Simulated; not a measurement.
# Pr2Co2SiC, r2SCAN: a self-consistent calculation at fixed positions

Program: an electronic-structure code (development build), plane waves with its own PAW datasets. The cell matches entry 4338730 of the Crystallography Open Database, at 1.009 times its volume per atom.

## Input

Lengths are in Å, energies in eV and positions fractional. Keys for the starting density, mixing and convergence are left out.

```yaml
crystal:
  lattice:
    - [-2.007521, 3.062565, 4.508359]
    - [4.015043, 0.0, 0.0]
    - [2.007521, 3.062565, -4.508359]
  atoms:
    - { symbol: Pr, position: [0.30991, 0.80991, 0.69009] }
    - { symbol: Pr, position: [0.69009, 0.19009, 0.30991] }
    - { symbol: Co, position: [0.7956, 0.5, 0.7956] }
    - { symbol: Co, position: [0.2044, 0.5, 0.2044] }
    - { symbol: Si, position: [0.0, 0.0, 0.0] }
    - { symbol: C, position: [0.5, 0.5, 0.5] }
kpoints:
  mp_grid: { grid: [4, 5, 4], shift: [0.5, 0.5, 0.5] }
magnetization:
  spin_polarized: false
scf:
  occupations: { method: cold, width: 0.118 }
  lower_state_search: standard
hamiltonian:
  pseudopotentials: { kind: paw }
  xc: r2scan
basis:
  ecutwfc: 500
```

## Result

- Free energy: -25050.6123 eV per cell, -4175.1020 eV per atom (its zero depends on the PAW datasets)
- Energy extrapolated to zero smearing: -25050.5869 eV per cell
- Valence electrons: 68
- k-points at the start of the run: 26
- Spin: not polarised

Electrons near each atom are the smooth valence density's integral over a sphere (radii in Å: Pr 1.40, Co 1.39, Si 1.40, C 1.06). The spheres may overlap, only waves up to 11 Å⁻¹ are summed, and the values aren't ionic charges.

| Atom | Electrons |
|---|---|
| Pr 1 | 10.40 |
| Pr 2 | 10.40 |
| Co 3 | 17.24 |
| Co 4 | 17.24 |
| Si 5 | 3.45 |
| C 6 | 3.94 |

Long-wave Fourier components of the smooth valence density, as its integral over the cell times exp(-iG·r), in electrons:

| h k l | d, Å | Re | Im |
|---|---|---|---|
| 0 0 1 | 5.067 | 1.02 | 0.00 |
| 1 0 0 | 5.067 | 1.02 | 0.00 |
| 1 0 -1 | 4.508 | 22.7 | 0.00 |
| 0 1 0 | 3.668 | -23.6 | 0.00 |
| 1 -1 -1 | 3.668 | -23.6 | 0.00 |
| 0 1 1 | 3.358 | -16.4 | 0.00 |
| 1 -1 0 | 3.358 | -16.4 | 0.00 |
| 1 0 1 | 3.063 | -6.42 | 0.00 |
| 1 0 -2 | 2.698 | 13.9 | 0.00 |
| 2 0 -1 | 2.698 | 13.9 | 0.00 |
| 1 -1 -2 | 2.693 | 3.03 | 0.00 |
| 2 -1 -1 | 2.693 | 3.03 | 0.00 |
| 0 1 -1 | 2.693 | 3.03 | 0.00 |
| 1 1 0 | 2.693 | 3.03 | 0.00 |

This state isn't known to be the ground state.
